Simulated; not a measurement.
# SbMn2Na3O6, PBE: a self-consistent calculation at fixed positions

Program: an electronic-structure code (development build), plane waves with its own PAW datasets. The cell is a slab in vacuum. It was generated, and needn't be a real material.

## Input

Lengths are in Å, energies in eV and positions fractional. Keys for the starting density, mixing and convergence are left out.

```yaml
crystal:
  lattice:
    - [5.480629, 0.0, 0.0]
    - [-2.789725, -4.727266, 0.0]
    - [0.0, 0.0, 17.662896]
  atoms:
    - { symbol: Sb, position: [0.240606, 0.252109, 0.193411] }
    - { symbol: Mn, position: [0.552615, 0.884294, 0.190403] }
    - { symbol: Mn, position: [0.87663, 0.52606, 0.196722] }
    - { symbol: Na, position: [0.520452, 0.528076, 0.039141] }
    - { symbol: Na, position: [0.216327, 0.880785, 0.040705] }
    - { symbol: Na, position: [0.870032, 0.217735, 0.052647] }
    - { symbol: O, position: [0.221175, 0.939537, 0.264301] }
    - { symbol: O, position: [0.479573, 0.161969, 0.128743] }
    - { symbol: O, position: [0.195471, 0.543712, 0.130248] }
    - { symbol: O, position: [0.868329, 0.225399, 0.262941] }
    - { symbol: O, position: [0.884141, 0.926024, 0.150957] }
    - { symbol: O, position: [0.495065, 0.539033, 0.26158] }
kpoints:
  mp_grid: { grid: [4, 4, 1], shift: [0.0, 0.5, 0.0] }
magnetization:
  spin_polarized: false
scf:
  occupations: { method: fermi_dirac }
  lower_state_search: "off"
hamiltonian:
  pseudopotentials: { kind: paw }
  xc: pbe
basis:
  ecutwfc: 420
```

## Result

- Free energy: -22139.0870 eV per cell, -1844.9239 eV per atom (its zero depends on the PAW datasets)
- Energy extrapolated to zero smearing: -22138.8400 eV per cell
- Valence electrons: 108
- k-points at the start of the run: 8
- Spin: not polarised

Electrons near each atom are the smooth valence density's integral over a sphere (radii in Å: Sb 1.40, Mn 1.40, Na 1.40, O 0.95). The spheres may overlap, only waves up to 11 Å⁻¹ are summed, and the values aren't ionic charges.

| Atom | Electrons |
|---|---|
| Sb 1 | 13.79 |
| Mn 2 | 14.72 |
| Mn 3 | 14.28 |
| Na 4 | 8.32 |
| Na 5 | 8.43 |
| Na 6 | 8.44 |
| O 7 | 5.46 |
| O 8 | 5.71 |
| O 9 | 5.68 |
| O 10 | 5.46 |
| O 11 | 5.72 |
| O 12 | 5.58 |

Long-wave Fourier components of the smooth valence density, as its integral over the cell times exp(-iG·r), in electrons:

| h k l | d, Å | Re | Im |
|---|---|---|---|
| 0 0 1 | 17.663 | 50.9 | -80.2 |
| 0 0 2 | 8.831 | -30.2 | -55.0 |
| 0 0 3 | 5.888 | -27.9 | 8.48 |
| 1 -1 0 | 4.763 | -2.24 | 2.95 |
| 0 1 0 | 4.727 | -0.42 | -4.74 |
| 1 0 0 | 4.720 | -3.22 | -3.19 |
| 1 -1 1 | 4.599 | 1.08 | 2.87 |
| 1 -1 -1 | 4.599 | -4.89 | -0.22 |
| 0 1 1 | 4.566 | -4.06 | -1.39 |
| 0 1 -1 | 4.566 | 4.00 | -1.81 |
| 1 0 1 | 4.560 | -3.28 | -0.53 |
| 1 0 -1 | 4.560 | -0.84 | -3.97 |
| 0 0 4 | 4.416 | 15.2 | 14.4 |
| 1 -1 2 | 4.192 | 2.78 | 0.84 |

This state isn't known to be the ground state.
